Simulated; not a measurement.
# Cl6Bi2Ag2, r2SCAN: a self-consistent calculation at fixed positions

Program: an electronic-structure code (development build), plane waves with its own PAW datasets. The cell is a known structure type with other elements put in, then strained and with its atoms displaced. It was generated, and needn't be a real material.

## Input

Lengths are in Å, energies in eV and positions fractional. Keys for the starting density, mixing and convergence are left out.

```yaml
crystal:
  lattice:
    - [4.04278, 0.000776, 0.000544]
    - [2.020051, -6.978653, 0.001714]
    - [-0.001209, 0.001855, -8.984034]
  atoms:
    - { symbol: Cl, position: [0.305935, 0.325059, 0.431264] }
    - { symbol: Cl, position: [0.618676, 0.702117, 0.931005] }
    - { symbol: Cl, position: [0.676283, 0.704338, 0.55484] }
    - { symbol: Cl, position: [0.349402, 0.316341, 0.059322] }
    - { symbol: Bi, position: [0.289296, 0.433938, 0.739356] }
    - { symbol: Bi, position: [0.737863, 0.577905, 0.257749] }
    - { symbol: Ag, position: [0.025727, 0.989185, 0.50289] }
    - { symbol: Ag, position: [0.997049, 0.003054, 0.999064] }
    - { symbol: Cl, position: [0.933048, 0.13917, 0.74829] }
    - { symbol: Cl, position: [0.081118, 0.840455, 0.254543] }
kpoints:
  mp_grid: { grid: [5, 3, 2], shift: [0.5, 0.0, 0.5] }
magnetization:
  spin_polarized: false
scf:
  occupations: { method: cold, width: 0.1127 }
  lower_state_search: "off"
hamiltonian:
  pseudopotentials: { kind: paw }
  xc: r2scan
basis:
  ecutwfc: 500
```

## Result

- Free energy: -46536.7258 eV per cell, -4653.6726 eV per atom (its zero depends on the PAW datasets)
- Energy extrapolated to zero smearing: -46536.7243 eV per cell
- Valence electrons: 110
- k-points at the start of the run: 15
- Spin: not polarised

Electrons near each atom are the smooth valence density's integral over a sphere (radii in Å: Cl 1.28, Bi 1.40, Ag 1.40). The spheres may overlap, only waves up to 11 Å⁻¹ are summed, and the values aren't ionic charges.

| Atom | Electrons |
|---|---|
| Cl 1 | 6.17 |
| Cl 2 | 6.16 |
| Cl 3 | 6.19 |
| Cl 4 | 6.16 |
| Bi 5 | 12.51 |
| Bi 6 | 12.53 |
| Ag 7 | 17.95 |
| Ag 8 | 17.90 |
| Cl 9 | 6.29 |
| Cl 10 | 6.29 |

Long-wave Fourier components of the smooth valence density, as its integral over the cell times exp(-iG·r), in electrons:

| h k l | d, Å | Re | Im |
|---|---|---|---|
| 0 0 1 | 8.984 | -1.83 | 0.33 |
| 0 1 0 | 6.979 | 9.98 | 2.82 |
| 0 1 -1 | 5.513 | -9.88 | -3.17 |
| 0 1 1 | 5.510 | 12.5 | -0.66 |
| 0 0 2 | 4.492 | 14.2 | 0.50 |
| 1 0 0 | 3.884 | 24.4 | -2.90 |
| 1 1 0 | 3.883 | 21.0 | -0.60 |
| 0 1 -2 | 3.778 | 37.7 | 0.71 |
| 0 1 2 | 3.776 | 34.6 | -0.18 |
| 1 0 -1 | 3.565 | -10.5 | 3.54 |
| 1 1 -1 | 3.565 | 10.2 | -1.87 |
| 1 0 1 | 3.565 | 6.75 | 0.74 |
| 1 1 1 | 3.564 | -5.99 | 3.66 |
| 0 2 0 | 3.490 | 23.9 | 2.16 |

This state isn't known to be the ground state.
